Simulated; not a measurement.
# Gd4P4S4, PBE: a self-consistent calculation at fixed positions

Program: an electronic-structure code (development build), plane waves with its own PAW datasets. The cell is a known structure type with other elements put in, then strained and with its atoms displaced. It was generated, and needn't be a real material.

## Input

Lengths are in Å, energies in eV and positions fractional. Keys for the starting density, mixing and convergence are left out.

```yaml
crystal:
  lattice:
    - [16.340926, -0.657991, -0.076407]
    - [-0.148197, 3.689694, 0.030347]
    - [-0.017441, 0.030756, 3.753619]
  atoms:
    - { symbol: Gd, position: [0.36054, 0.262989, 0.237333] }
    - { symbol: Gd, position: [0.147824, 0.660516, 0.693126] }
    - { symbol: Gd, position: [0.849605, 0.218365, 0.240635] }
    - { symbol: Gd, position: [0.6456, 0.735917, 0.733405] }
    - { symbol: P, position: [0.496061, 0.268128, 0.71452] }
    - { symbol: P, position: [0.994942, 0.66636, 0.322757] }
    - { symbol: P, position: [0.992839, 0.254722, 0.752757] }
    - { symbol: P, position: [0.500231, 0.748333, 0.179631] }
    - { symbol: S, position: [0.194958, 0.253966, 0.274241] }
    - { symbol: S, position: [0.316539, 0.720852, 0.7067] }
    - { symbol: S, position: [0.693795, 0.186818, 0.244284] }
    - { symbol: S, position: [0.810156, 0.730206, 0.734933] }
kpoints:
  mp_grid: { grid: [2, 5, 5], shift: [0.0, 0.5, 0.5] }
magnetization:
  spin_polarized: false
scf:
  occupations: { method: fermi_dirac }
  lower_state_search: "off"
hamiltonian:
  pseudopotentials: { kind: paw }
  xc: pbe
basis:
  ecutwfc: 420
```

## Result

- Free energy: -43947.6515 eV per cell, -3662.3043 eV per atom (its zero depends on the PAW datasets)
- Energy extrapolated to zero smearing: -43946.1944 eV per cell
- Valence electrons: 116
- k-points at the start of the run: 26
- Spin: not polarised

Electrons near each atom are the smooth valence density's integral over a sphere (radii in Å: Gd 1.40, P 1.39, S 1.32). The spheres may overlap, only waves up to 11 Å⁻¹ are summed, and the values aren't ionic charges.

| Atom | Electrons |
|---|---|
| Gd 1 | 16.02 |
| Gd 2 | 16.05 |
| Gd 3 | 16.05 |
| Gd 4 | 15.99 |
| P 5 | 4.44 |
| P 6 | 4.55 |
| P 7 | 4.54 |
| P 8 | 4.43 |
| S 9 | 5.56 |
| S 10 | 5.48 |
| S 11 | 5.54 |
| S 12 | 5.50 |

Long-wave Fourier components of the smooth valence density, as its integral over the cell times exp(-iG·r), in electrons:

| h k l | d, Å | Re | Im |
|---|---|---|---|
| 1 0 0 | 16.301 | -1.42 | 0.93 |
| 2 0 0 | 8.150 | -15.4 | 1.78 |
| 3 0 0 | 5.434 | -1.22 | -2.09 |
| 4 0 0 | 4.075 | -32.6 | 2.16 |
| 0 0 1 | 3.753 | -6.28 | -0.49 |
| 0 1 0 | 3.680 | -7.71 | -1.83 |
| 1 0 -1 | 3.664 | -3.52 | 3.34 |
| 1 -1 0 | 3.654 | -1.23 | 9.66 |
| 1 0 1 | 3.651 | -3.60 | 3.57 |
| 1 1 0 | 3.530 | -3.89 | 7.46 |
| 2 -1 0 | 3.460 | -35.1 | 6.77 |
| 2 0 -1 | 3.420 | -33.5 | 5.41 |
| 2 0 1 | 3.398 | 36.8 | 6.50 |
| 5 0 0 | 3.260 | 4.85 | 0.44 |

This state isn't known to be the ground state.
